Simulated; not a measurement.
# Pd3Cd3Pr3, a composed functional: a self-consistent calculation at fixed positions

Program: an electronic-structure code (development build), plane waves with its own PAW datasets. The cell is a slab in vacuum. It was generated, and needn't be a real material.

## Input

Lengths are in Å, energies in eV and positions fractional. Keys for the starting density, mixing and convergence are left out.

```yaml
crystal:
  lattice:
    - [7.849089, 0.0, 0.0]
    - [-4.138801, 6.816998, 0.0]
    - [0.0, 0.0, 19.21279743]
  atoms:
    - { symbol: Pd, position: [0.318276, 0.669958, 0.44534974] }
    - { symbol: Pd, position: [0.651805, 0.325293, 0.44241345] }
    - { symbol: Cd, position: [0.23529, 0.996459, 0.44978022] }
    - { symbol: Cd, position: [0.755601, 0.75351, 0.44869968] }
    - { symbol: Cd, position: [0.992526, 0.249128, 0.44345247] }
    - { symbol: Pd, position: [0.979781, 0.984114, 0.54782499] }
    - { symbol: Pr, position: [0.587169, 0.994966, 0.55124251] }
    - { symbol: Pr, position: [0.403411, 0.408783, 0.55470482] }
    - { symbol: Pr, position: [0.991083, 0.585527, 0.55758655] }
kpoints:
  mp_grid: { grid: [3, 3, 1], shift: [0.0, 0.0, 0.0] }
magnetization:
  spin_polarized: false
scf:
  occupations: { method: fermi_dirac, width: 0.0441 }
  lower_state_search: "off"
hamiltonian:
  pseudopotentials: { kind: paw }
  xc: { exchange: rpbe, correlation: none }
efield:
  axis: 3
  dipole_correction: true
basis:
  ecutwfc: 420
```

## Result

- Free energy: -65885.8408 eV per cell, -7320.6490 eV per atom (its zero depends on the PAW datasets)
- Energy extrapolated to zero smearing: -65885.6245 eV per cell
- Valence electrons: 153
- k-points at the start of the run: 5
- Spin: not polarised

Electrons near each atom are the smooth valence density's integral over a sphere (radii in Å: Pd 1.40, Cd 1.40, Pr 1.40). The spheres may overlap, only waves up to 11 Å⁻¹ are summed, and the values aren't ionic charges.

| Atom | Electrons |
|---|---|
| Pd 1 | 17.09 |
| Pd 2 | 17.08 |
| Cd 3 | 18.71 |
| Cd 4 | 18.72 |
| Cd 5 | 18.66 |
| Pd 6 | 17.22 |
| Pr 7 | 10.33 |
| Pr 8 | 10.31 |
| Pr 9 | 10.32 |

Long-wave Fourier components of the smooth valence density, as the integral over the cell of the density times exp(-iG·r), in electrons:

| h k l | d, Å | Re | Im |
|---|---|---|---|
| 0 0 1 | 19.213 | -142 | -13.6 |
| 0 0 2 | 9.606 | 113 | 25.6 |
| 1 -1 0 | 6.894 | 10.8 | -0.91 |
| 0 1 0 | 6.817 | 12.3 | 1.85 |
| 1 0 0 | 6.709 | 13.4 | 1.55 |
| 1 -1 1 | 6.489 | -10.6 | 3.64 |
| 1 -1 -1 | 6.489 | -10.4 | -1.80 |
| 0 1 1 | 6.425 | -13.5 | -0.38 |
| 0 1 -1 | 6.425 | -10.8 | -3.62 |
| 0 0 3 | 6.404 | -72.0 | -34.3 |
| 1 0 1 | 6.334 | -13.0 | 0.14 |
| 1 0 -1 | 6.334 | -12.2 | -2.89 |
| 1 -1 2 | 5.601 | 9.96 | -5.95 |
| 1 -1 -2 | 5.601 | 9.30 | 4.07 |

This state isn't known to be the ground state. Spin polarisation was switched off, and a magnetic state may lie much lower.
